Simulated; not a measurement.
# Sn4Ni4Y4, r2SCAN: a self-consistent calculation at fixed positions

Program: an electronic-structure code (development build), plane waves with its own PAW datasets. The cell is strained, with displaced atoms. It was generated, and needn't be a real material.

## Input

Lengths are in Å, energies in eV and positions fractional. Keys for the starting density, mixing and convergence are left out.

```yaml
crystal:
  lattice:
    - [7.057036, -0.01036, -0.074477]
    - [-0.006458, 4.292051, 0.01567]
    - [-0.080114, 0.027038, 7.80541]
  atoms:
    - { symbol: Sn, position: [0.33909, 0.254672, 0.401766] }
    - { symbol: Sn, position: [0.157877, 0.745103, 0.902963] }
    - { symbol: Sn, position: [0.814152, 0.30815, 0.081917] }
    - { symbol: Sn, position: [0.701734, 0.720806, 0.596115] }
    - { symbol: Ni, position: [0.185634, 0.260965, 0.125082] }
    - { symbol: Ni, position: [0.339854, 0.771646, 0.600472] }
    - { symbol: Ni, position: [0.707763, 0.256841, 0.393148] }
    - { symbol: Ni, position: [0.806513, 0.796939, 0.918196] }
    - { symbol: "Y", position: [0.015992, 0.259882, 0.681239] }
    - { symbol: "Y", position: [0.485018, 0.718673, 0.202053] }
    - { symbol: "Y", position: [0.541182, 0.243378, 0.804997] }
    - { symbol: "Y", position: [0.980572, 0.752785, 0.263128] }
kpoints:
  mp_grid: { grid: [3, 4, 3], shift: [0.5, 0.5, 0.0] }
magnetization:
  spin_polarized: false
scf:
  occupations: { method: fermi_dirac }
  lower_state_search: "off"
hamiltonian:
  pseudopotentials: { kind: paw }
  xc: r2scan
basis:
  ecutwfc: 500
```

## Result

- Free energy: -62980.4215 eV per cell, -5248.3685 eV per atom (its zero depends on the PAW datasets)
- Energy extrapolated to zero smearing: -62980.3186 eV per cell
- Valence electrons: 172
- k-points at the start of the run: 18
- Spin: not polarised

Electrons near each atom are the smooth valence density's integral over a sphere (radii in Å: Sn 1.40, Ni 1.38, Y 1.40). The spheres may overlap, only waves up to 11 Å⁻¹ are summed, and the values aren't ionic charges.

| Atom | Electrons |
|---|---|
| Sn 1 | 12.64 |
| Sn 2 | 12.53 |
| Sn 3 | 12.76 |
| Sn 4 | 12.59 |
| Ni 5 | 17.82 |
| Ni 6 | 17.66 |
| Ni 7 | 17.75 |
| Ni 8 | 17.95 |
| Y 9 | 8.90 |
| Y 10 | 8.96 |
| Y 11 | 8.93 |
| Y 12 | 9.01 |

Long-wave Fourier components of the smooth valence density, as its integral over the cell times exp(-iG·r), in electrons:

| h k l | d, Å | Re | Im |
|---|---|---|---|
| 0 0 1 | 7.804 | 1.73 | -4.38 |
| 1 0 0 | 7.056 | 0.65 | 6.45 |
| 1 0 -1 | 5.289 | 29.9 | 4.21 |
| 1 0 1 | 5.181 | 25.1 | 0.81 |
| 0 1 0 | 4.292 | -2.83 | -0.31 |
| 0 0 2 | 3.902 | 9.16 | -4.58 |
| 0 1 1 | 3.772 | -31.9 | 9.95 |
| 0 1 -1 | 3.750 | 32.3 | -2.55 |
| 1 -1 0 | 3.671 | 0.30 | -0.49 |
| 1 1 0 | 3.662 | -0.15 | -2.34 |
| 2 0 0 | 3.528 | -38.7 | 4.44 |
| 1 0 -2 | 3.445 | 22.5 | 9.78 |
| 1 0 2 | 3.385 | -22.4 | 5.68 |
| 1 -1 -1 | 3.344 | 16.4 | 3.04 |

This state isn't known to be the ground state.
